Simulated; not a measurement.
# Ga4N4O2, PBE: a self-consistent calculation at fixed positions

Program: an electronic-structure code (development build), plane waves with its own PAW datasets. The cell is a known structure type with other elements put in, at an estimated volume. It was generated, and needn't be a real material.

## Input

Lengths are in Å, energies in eV and positions fractional. Keys for the starting density, mixing and convergence are left out.

```yaml
crystal:
  lattice:
    - [4.68095, 2.891084, 0.0]
    - [4.68095, -2.891084, 0.0]
    - [0.0, 0.0, -5.106785]
  atoms:
    - { symbol: Ga, position: [0.3276, 0.0264, 0.7163] }
    - { symbol: Ga, position: [0.6724, 0.9736, 0.2163] }
    - { symbol: Ga, position: [0.9736, 0.6724, 0.7163] }
    - { symbol: Ga, position: [0.0264, 0.3276, 0.2163] }
    - { symbol: "N", position: [0.3431, 0.0967, 0.3726] }
    - { symbol: "N", position: [0.6569, 0.9033, 0.8726] }
    - { symbol: "N", position: [0.9033, 0.6569, 0.3726] }
    - { symbol: "N", position: [0.0967, 0.3431, 0.8726] }
    - { symbol: O, position: [0.2073, 0.7927, 0.7642] }
    - { symbol: O, position: [0.7927, 0.2073, 0.2642] }
kpoints:
  mp_grid: { grid: [4, 4, 4], shift: [0.5, 0.5, 0.0] }
magnetization:
  spin_polarized: false
scf:
  occupations: { method: fermi_dirac, width: 0.0548 }
  lower_state_search: "off"
hamiltonian:
  pseudopotentials: { kind: paw }
  xc: pbe
basis:
  ecutwfc: 420
```

## Result

- Free energy: -17795.1439 eV per cell, -1779.5144 eV per atom (its zero depends on the PAW datasets)
- Energy extrapolated to zero smearing: -17795.0833 eV per cell
- Valence electrons: 84
- k-points at the start of the run: 18
- Spin: not polarised

Electrons near each atom are the smooth valence density's integral over a sphere (radii in Å: Ga 1.40, N 1.02, O 0.95). The spheres may overlap, only waves up to 11 Å⁻¹ are summed, and the values aren't ionic charges.

| Atom | Electrons |
|---|---|
| Ga 1 | 14.12 |
| Ga 2 | 14.12 |
| Ga 3 | 14.12 |
| Ga 4 | 14.12 |
| N 5 | 5.04 |
| N 6 | 5.04 |
| N 7 | 5.04 |
| N 8 | 5.04 |
| O 9 | 5.80 |
| O 10 | 5.80 |

Long-wave Fourier components of the smooth valence density, as its integral over the cell times exp(-iG·r), in electrons:

| h k l | d, Å | Re | Im |
|---|---|---|---|
| 0 1 0 | 4.920 | 16.6 | 0.00 |
| 1 0 0 | 4.920 | 16.6 | 0.00 |
| 1 1 0 | 4.681 | -31.4 | 0.00 |
| 0 1 1 | 3.543 | -21.7 | -3.50 |
| 0 1 -1 | 3.543 | 21.7 | -3.50 |
| 1 0 1 | 3.543 | 21.7 | 3.50 |
| 1 0 -1 | 3.543 | -21.7 | 3.50 |
| 1 -1 0 | 2.891 | -18.4 | 0.00 |
| 1 2 0 | 2.746 | -22.5 | 0.00 |
| 2 1 0 | 2.746 | -22.5 | 0.00 |
| 0 0 2 | 2.553 | -38.2 | -0.28 |
| 1 -1 1 | 2.516 | 26.0 | 14.3 |
| 1 -1 -1 | 2.516 | -26.0 | 14.3 |
| 0 2 0 | 2.460 | -0.62 | 0.00 |

This state isn't known to be the ground state.
